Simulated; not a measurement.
# LaBr, LDA with spin-orbit coupling: a self-consistent calculation at fixed positions

Program: an electronic-structure code (development build), plane waves with its own PAW datasets. The cell is a known structure type with other elements put in, then strained and with its atoms displaced. It was generated, and needn't be a real material.

## Input

Lengths are in Å, energies in eV and positions fractional. Keys for the starting density, mixing and convergence are left out.

```yaml
crystal:
  lattice:
    - [4.008414, 0.121303, -0.022476]
    - [0.121303, 4.039026, -0.088686]
    - [-0.023135, -0.091287, 4.391573]
  atoms:
    - { symbol: La, position: [0.516726, 0.524208, 0.501736] }
    - { symbol: Br, position: [0.987466, 0.985224, 0.975048] }
kpoints:
  mp_grid: { grid: [5, 5, 4], shift: [0.0, 0.5, 0.5] }
magnetization:
  noncollinear: true
  spin_orbit: true
scf:
  occupations: { method: cold, width: 0.222 }
hamiltonian:
  pseudopotentials: { kind: paw_fr }
  xc: lda
basis:
  ecutwfc: 420
```

## Result

- Free energy: -8777.0584 eV per cell, -4388.5292 eV per atom (its zero depends on the PAW datasets)
- Energy extrapolated to zero smearing: -8777.0567 eV per cell
- Valence electrons: 18
- k-points at the start of the run: 50
- Spin: spinor wavefunctions, with every site's spin moment under 0.01 μB

Electrons near each atom are the smooth valence density's integral over a sphere (radii in Å: La 1.40, Br 1.40). The spheres may overlap, only waves up to 11 Å⁻¹ are summed, and the values aren't ionic charges.

| Atom | Electrons |
|---|---|
| La 1 | 8.16 |
| Br 2 | 5.99 |

Long-wave Fourier components of the smooth valence density, as its integral over the cell times exp(-iG·r), in electrons:

| h k l | d, Å | Re | Im |
|---|---|---|---|
| 0 0 1 | 4.388 | -1.99 | 0.81 |
| 0 1 0 | 4.031 | -1.59 | 1.32 |
| 1 0 0 | 4.003 | -1.61 | 0.97 |
| 0 1 -1 | 3.033 | 6.88 | -0.75 |
| 1 0 -1 | 2.971 | 6.66 | -0.58 |
| 1 0 1 | 2.944 | 6.48 | 0.19 |
| 1 1 0 | 2.929 | 6.28 | -0.50 |
| 0 1 1 | 2.908 | 6.29 | 0.05 |
| 1 -1 0 | 2.759 | 5.73 | 0.13 |
| 1 1 -1 | 2.479 | -0.77 | 0.67 |
| 1 1 1 | 2.396 | -0.82 | 1.14 |
| 1 -1 1 | 2.360 | -0.82 | 0.13 |
| 1 -1 -1 | 2.312 | -0.81 | -0.36 |
| 0 0 2 | 2.194 | 3.31 | 0.33 |

This state isn't known to be the ground state.
